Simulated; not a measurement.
# Pd2Tl4, a composed functional: a self-consistent calculation at fixed positions

Program: an electronic-structure code (development build), plane waves with its own PAW datasets. The cell is a known structure type with other elements put in, at an estimated volume. It was generated, and needn't be a real material.

## Input

Lengths are in Å, energies in eV and positions fractional. Keys for the starting density, mixing and convergence are left out.

```yaml
crystal:
  lattice:
    - [0.0, 0.0, 5.577462]
    - [3.615391, -3.615391, 2.788731]
    - [3.615391, 3.615391, -2.788731]
  atoms:
    - { symbol: Pd, position: [0.25, 0.0, 0.0] }
    - { symbol: Pd, position: [0.75, 0.0, 0.0] }
    - { symbol: Tl, position: [0.66, 0.5, 0.82] }
    - { symbol: Tl, position: [0.16, 0.18, 0.5] }
    - { symbol: Tl, position: [0.34, 0.5, 0.18] }
    - { symbol: Tl, position: [0.84, 0.82, 0.5] }
kpoints:
  mp_grid: { grid: [4, 4, 4], shift: [0.0, 0.5, 0.5] }
magnetization:
  spin_polarized: false
scf:
  occupations: { method: fermi_dirac }
  lower_state_search: "off"
hamiltonian:
  pseudopotentials: { kind: paw }
  xc: { exchange: { rpbe: 0.13, slater: 0.87 }, correlation: lyp }
basis:
  ecutwfc: 420
```

## Result

- Free energy: -57984.3109 eV per cell, -9664.0518 eV per atom (its zero depends on the PAW datasets)
- Energy extrapolated to zero smearing: -57984.2790 eV per cell
- Valence electrons: 88
- k-points at the start of the run: 11
- Spin: not polarised

Electrons near each atom are the smooth valence density's integral over a sphere (radii in Å: Pd 1.40, Tl 1.40). The spheres may overlap, only waves up to 11 Å⁻¹ are summed, and the values aren't ionic charges.

| Atom | Electrons |
|---|---|
| Pd 1 | 17.14 |
| Pd 2 | 17.14 |
| Tl 3 | 11.23 |
| Tl 4 | 11.23 |
| Tl 5 | 11.23 |
| Tl 6 | 11.23 |

Long-wave Fourier components of the smooth valence density, as its integral over the cell times exp(-iG·r), in electrons:

| h k l | d, Å | Re | Im |
|---|---|---|---|
| 0 0 1 | 5.113 | 19.1 | 0.00 |
| 0 1 0 | 5.113 | 19.1 | 0.00 |
| 0 1 1 | 3.615 | 12.5 | 0.00 |
| 0 1 -1 | 3.615 | 12.5 | 0.00 |
| 1 0 1 | 2.797 | -19.4 | 0.00 |
| 1 0 -2 | 2.797 | 19.4 | 0.00 |
| 1 1 1 | 2.797 | 19.4 | 0.00 |
| 1 1 -2 | 2.797 | -19.4 | 0.00 |
| 1 2 0 | 2.797 | -19.4 | 0.00 |
| 1 2 -1 | 2.797 | 19.4 | 0.00 |
| 1 -1 0 | 2.797 | 19.4 | 0.00 |
| 1 -1 -1 | 2.797 | -19.4 | 0.00 |
| 2 1 -1 | 2.789 | 3.47 | 0.00 |
| 0 0 2 | 2.557 | 24.0 | 0.00 |

This state isn't known to be the ground state.
